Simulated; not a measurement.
# MoPt2, r2SCAN: a self-consistent calculation at fixed positions

Program: an electronic-structure code (development build), plane waves with its own PAW datasets. The cell matches entry 1538693 of the Crystallography Open Database, at 1.033 times its volume per atom.

## Input

Lengths are in Å, energies in eV and positions fractional. Keys for the starting density, mixing and convergence are left out.

```yaml
crystal:
  lattice:
    - [0.0, 0.0, 3.957153]
    - [2.777588, 0.0, 0.0]
    - [1.388794, 4.163349, -1.978576]
  atoms:
    - { symbol: Mo, position: [0.0, 0.0, 0.0] }
    - { symbol: Pt, position: [0.353, 0.647, 0.706] }
    - { symbol: Pt, position: [0.647, 0.353, 0.294] }
kpoints:
  mp_grid: { grid: [5, 7, 4], shift: [0.0, 0.0, 0.5] }
magnetization:
  spin_polarized: false
scf:
  occupations: { method: fermi_dirac, width: 0.0658 }
  lower_state_search: "off"
hamiltonian:
  pseudopotentials: { kind: paw }
  xc: r2scan
basis:
  ecutwfc: 500
```

## Result

- Free energy: -30041.7600 eV per cell, -10013.9200 eV per atom (its zero depends on the PAW datasets)
- Energy extrapolated to zero smearing: -30041.7446 eV per cell
- Valence electrons: 50
- k-points at the start of the run: 70
- Spin: not polarised

Electrons near each atom are the smooth valence density's integral over a sphere (radii in Å: Mo 1.40, Pt 1.40). The spheres may overlap, only waves up to 11 Å⁻¹ are summed, and the values aren't ionic charges.

| Atom | Electrons |
|---|---|
| Mo 1 | 12.76 |
| Pt 2 | 17.28 |
| Pt 3 | 17.28 |

Long-wave Fourier components of the smooth valence density, as its integral over the cell times exp(-iG·r), in electrons:

| h k l | d, Å | Re | Im |
|---|---|---|---|
| 0 0 1 | 4.163 | 2.58 | 0.00 |
| 1 0 -1 | 3.574 | -6.07 | 0.00 |
| 1 0 0 | 3.574 | -6.07 | 0.00 |
| 0 1 0 | 2.635 | -4.89 | 0.00 |
| 0 1 1 | 2.635 | -4.89 | 0.00 |
| 1 1 0 | 2.273 | 20.9 | 0.00 |
| 1 -1 -1 | 2.273 | 20.9 | 0.00 |
| 1 0 -2 | 2.272 | 19.9 | 0.00 |
| 1 0 1 | 2.272 | 19.9 | 0.00 |
| 0 0 2 | 2.082 | -7.04 | 0.00 |
| 1 1 1 | 1.995 | 0.85 | 0.00 |
| 1 1 -1 | 1.995 | 0.85 | 0.00 |
| 1 -1 0 | 1.995 | 0.85 | 0.00 |
| 1 -1 -2 | 1.995 | 0.85 | 0.00 |

This state isn't known to be the ground state.
